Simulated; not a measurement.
# SrSi2Cd2, a composed functional: a self-consistent calculation at fixed positions

Program: an electronic-structure code (development build), plane waves with its own PAW datasets. The cell is a known structure type with other elements put in, at an estimated volume, with no exact symmetry. It was generated, and needn't be a real material.

## Input

Lengths are in Å, energies in eV and positions fractional. Keys for the starting density, mixing and convergence are left out.

```yaml
crystal:
  lattice:
    - [0.00481038, 4.54592124, -0.00029401]
    - [4.54411449, 0.00481038, -0.01426129]
    - [2.29264861, 2.27574027, -5.81587118]
  atoms:
    - { symbol: Sr, position: [0.003539, 0.009405, 0.015184] }
    - { symbol: Si, position: [0.370121, 0.382334, 0.237637] }
    - { symbol: Si, position: [0.627412, 0.598138, 0.785498] }
    - { symbol: Cd, position: [0.767969, 0.222228, 0.504621] }
    - { symbol: Cd, position: [0.271475, 0.76637, 0.500994] }
kpoints:
  mp_grid: { grid: [4, 4, 3], shift: [0.0, 0.5, 0.5] }
magnetization:
  spin_polarized: false
scf:
  occupations: { method: fermi_dirac, width: 0.123 }
  lower_state_search: "off"
hamiltonian:
  pseudopotentials: { kind: paw }
  xc:
    exchange: { pbe: { weight: 1.0, kappa: 0.848, mu: 0.2714 } }
    correlation: pbe
basis:
  ecutwfc: 420
```

## Result

- Free energy: -21457.3965 eV per cell, -4291.4793 eV per atom (its zero depends on the PAW datasets)
- Energy extrapolated to zero smearing: -21457.3561 eV per cell
- Valence electrons: 58
- k-points at the start of the run: 24
- Spin: not polarised

Electrons near each atom are the smooth valence density's integral over a sphere (radii in Å: Sr 1.40, Si 1.40, Cd 1.40). The spheres may overlap, only waves up to 11 Å⁻¹ are summed, and the values aren't ionic charges.

| Atom | Electrons |
|---|---|
| Sr 1 | 8.00 |
| Si 2 | 3.20 |
| Si 3 | 3.15 |
| Cd 4 | 18.81 |
| Cd 5 | 18.81 |

Long-wave Fourier components of the smooth valence density, as its integral over the cell times exp(-iG·r), in electrons:

| h k l | d, Å | Re | Im |
|---|---|---|---|
| 0 0 1 | 5.809 | -26.9 | -0.17 |
| 0 1 1 | 4.241 | -0.98 | -1.03 |
| 1 0 1 | 4.234 | 2.75 | -0.52 |
| 1 0 0 | 4.233 | 3.01 | -0.12 |
| 0 1 0 | 4.223 | 7.43 | -0.43 |
| 1 1 1 | 3.217 | -20.3 | 2.07 |
| 1 -1 0 | 3.210 | -20.1 | 4.50 |
| 0 1 2 | 2.957 | 8.66 | -1.22 |
| 1 0 2 | 2.948 | 5.64 | -1.14 |
| 1 0 -1 | 2.948 | 6.41 | 0.37 |
| 0 1 -1 | 2.938 | 1.56 | 0.09 |
| 0 0 2 | 2.904 | 28.6 | -1.47 |
| 1 1 2 | 2.820 | 29.8 | -4.32 |
| 1 -1 -1 | 2.815 | 29.5 | -3.06 |

This state isn't known to be the ground state.
